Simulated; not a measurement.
# Mn2Ni2O6, PBE +U: a self-consistent calculation at fixed positions

Program: an electronic-structure code (development build), plane waves with its own PAW datasets. The cell is a known structure type with other elements put in, at an estimated volume. It was generated, and needn't be a real material.

## Input

Lengths are in Å, energies in eV and positions fractional. Keys for the starting density, mixing and convergence are left out.

```yaml
crystal:
  lattice:
    - [5.01213759, 0.0, 0.0]
    - [-2.50606879, 4.34064189, 0.0]
    - [-2.50606879, 1.44688096, 4.6269072]
  symmetry: { detect: false, time_reversal: true }
  atoms:
    - { symbol: Mn, position: [0.35542, 0.64458, 0.06626], spin: 4.5 }
    - { symbol: Mn, position: [0.64458, 0.35542, 0.93374], spin: 4.5 }
    - { symbol: Ni, position: [0.14645, 0.85355, 0.43935], spin: 2.0 }
    - { symbol: Ni, position: [0.85355, 0.14645, 0.56065], spin: 2.0 }
    - { symbol: O, position: [0.5623, 0.7786, 0.73455] }
    - { symbol: O, position: [0.2214, 0.04915, 0.73455] }
    - { symbol: O, position: [0.95085, 0.4377, 0.73455] }
    - { symbol: O, position: [0.4377, 0.2214, 0.26545] }
    - { symbol: O, position: [0.7786, 0.95085, 0.26545] }
    - { symbol: O, position: [0.04915, 0.5623, 0.26545] }
kpoints:
  mp_grid: { grid: [4, 4, 4], shift: [0.0, 0.0, 0.5] }
magnetization:
  spin_polarized: true
scf:
  occupations: { method: fermi_dirac }
  lower_state_search: standard
hamiltonian:
  pseudopotentials: { kind: paw }
  xc: pbe
  hubbard:
    projectors: all-electron-ortho-atomic
    sites: [{ species: Mn, l: d, u_eff: 3.0 }]
basis:
  ecutwfc: 420
```

## Result

- Free energy: -22875.2107 eV per cell, -2287.5211 eV per atom (its zero depends on the PAW datasets)
- Energy extrapolated to zero smearing: -22875.1351 eV per cell
- Valence electrons: 102
- k-points at the start of the run: 32
- Spin: collinear
- Total spin moment of the cell: about 0.0 μB

Electrons near each atom are the smooth valence density's integral over a sphere (radii in Å: Mn 1.40, Ni 1.38, O 0.95). The spheres may overlap, only waves up to 11 Å⁻¹ are summed, and the values aren't ionic charges. The spin moments are the program's own, from other spheres that don't overlap.

| Atom | Electrons | Spin moment, μB |
|---|---|---|
| Mn 1 | 14.42 | 3.73 |
| Mn 2 | 14.42 | -3.73 |
| Ni 3 | 18.54 | -0.37 |
| Ni 4 | 18.54 | 0.37 |
| O 5 | 5.66 | 0.03 |
| O 6 | 5.66 | 0.03 |
| O 7 | 5.66 | 0.03 |
| O 8 | 5.66 | -0.03 |
| O 9 | 5.66 | -0.03 |
| O 10 | 5.66 | -0.03 |

Long-wave Fourier components of the smooth valence density, as its integral over the cell times exp(-iG·r), in electrons:

| h k l | d, Å | Re | Im |
|---|---|---|---|
| 0 0 1 | 4.627 | -9.35 | 0.00 |
| 0 1 0 | 4.143 | 5.79 | 0.00 |
| 1 0 0 | 4.143 | 5.79 | 0.00 |
| 1 -1 -1 | 4.143 | 5.79 | 0.00 |
| 0 1 1 | 3.680 | -16.4 | 0.00 |
| 1 0 -1 | 3.680 | -16.4 | 0.00 |
| 1 -1 0 | 3.680 | -16.4 | 0.00 |
| 0 1 -1 | 2.711 | -36.5 | 0.00 |
| 1 0 1 | 2.711 | -36.5 | 0.00 |
| 1 -1 -2 | 2.711 | -36.5 | 0.00 |
| 1 1 0 | 2.506 | 31.6 | 0.00 |
| 1 -2 -1 | 2.506 | 31.6 | 0.00 |
| 2 -1 -1 | 2.506 | 31.6 | 0.00 |
| 0 1 2 | 2.339 | -0.75 | 0.00 |

This state isn't known to be the ground state.
